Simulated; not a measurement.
# Ru2Ti2NaBeH3, a composed functional: a self-consistent calculation at fixed positions

Program: an electronic-structure code (development build), plane waves with its own PAW datasets. The cell is a stack of two films. It was generated, and needn't be a real material.

## Input

Lengths are in Å, energies in eV and positions fractional. Keys for the starting density, mixing and convergence are left out.

```yaml
crystal:
  lattice:
    - [3.233352, 0.020157, -0.087912]
    - [-0.020157, -3.167563, -0.015159]
    - [-0.277892, 0.047918, 9.577479]
  atoms:
    - { symbol: Ru, position: [0.739085, 0.515296, 0.215443] }
    - { symbol: Ru, position: [0.743255, 0.521107, 0.50343] }
    - { symbol: Ti, position: [0.238432, 0.01839, 0.072514] }
    - { symbol: Ti, position: [0.242752, 0.009611, 0.360354] }
    - { symbol: Na, position: [0.128701, 0.848237, 0.701863] }
    - { symbol: Be, position: [0.63303, 0.350768, 0.88111] }
    - { symbol: H, position: [0.126003, 0.348551, 0.877411] }
    - { symbol: H, position: [0.632444, 0.344428, 0.709349] }
    - { symbol: H, position: [0.625983, 0.846093, 0.878026] }
kpoints:
  mp_grid: { grid: [6, 6, 2], shift: [0.0, 0.5, 0.0] }
magnetization:
  spin_polarized: false
scf:
  occupations: { method: fermi_dirac }
  lower_state_search: "off"
hamiltonian:
  pseudopotentials: { kind: paw }
  xc: { exchange: r2scan, correlation: pbe }
basis:
  ecutwfc: 500
```

## Result

- Free energy: -18419.2819 eV per cell, -2046.5869 eV per atom (its zero depends on the PAW datasets)
- Energy extrapolated to zero smearing: -18419.2163 eV per cell
- Valence electrons: 70
- k-points at the start of the run: 36
- Spin: not polarised

Electrons near each atom are the smooth valence density's integral over a sphere (radii in Å: Ru 1.40, Ti 1.40, Na 1.40, Be 1.31, H 0.66). The spheres may overlap, only waves up to 11 Å⁻¹ are summed, and the values aren't ionic charges.

| Atom | Electrons |
|---|---|
| Ru 1 | 15.36 |
| Ru 2 | 15.20 |
| Ti 3 | 10.96 |
| Ti 4 | 11.19 |
| Na 5 | 8.62 |
| Be 6 | 2.25 |
| H 7 | 0.72 |
| H 8 | 0.68 |
| H 9 | 0.71 |

Long-wave Fourier components of the smooth valence density, as its integral over the cell times exp(-iG·r), in electrons:

| h k l | d, Å | Re | Im |
|---|---|---|---|
| 0 0 1 | 9.566 | -9.17 | -16.5 |
| 0 0 2 | 4.783 | -1.63 | -6.12 |
| 1 0 0 | 3.229 | 3.47 | 1.41 |
| 0 0 3 | 3.189 | -3.86 | -5.73 |
| 0 1 0 | 3.167 | -1.96 | 5.35 |
| 1 0 -1 | 3.113 | -5.41 | -11.9 |
| 0 1 -1 | 3.016 | 12.2 | -6.99 |
| 1 0 1 | 3.009 | 3.24 | -4.01 |
| 0 1 1 | 2.998 | 3.88 | 0.12 |
| 1 0 -2 | 2.749 | -5.50 | 3.86 |
| 0 1 -2 | 2.653 | -3.89 | -6.85 |
| 0 1 2 | 2.628 | 2.34 | -0.85 |
| 1 0 2 | 2.609 | -0.42 | -0.84 |
| 0 0 4 | 2.392 | 6.39 | 3.53 |

This state isn't known to be the ground state.
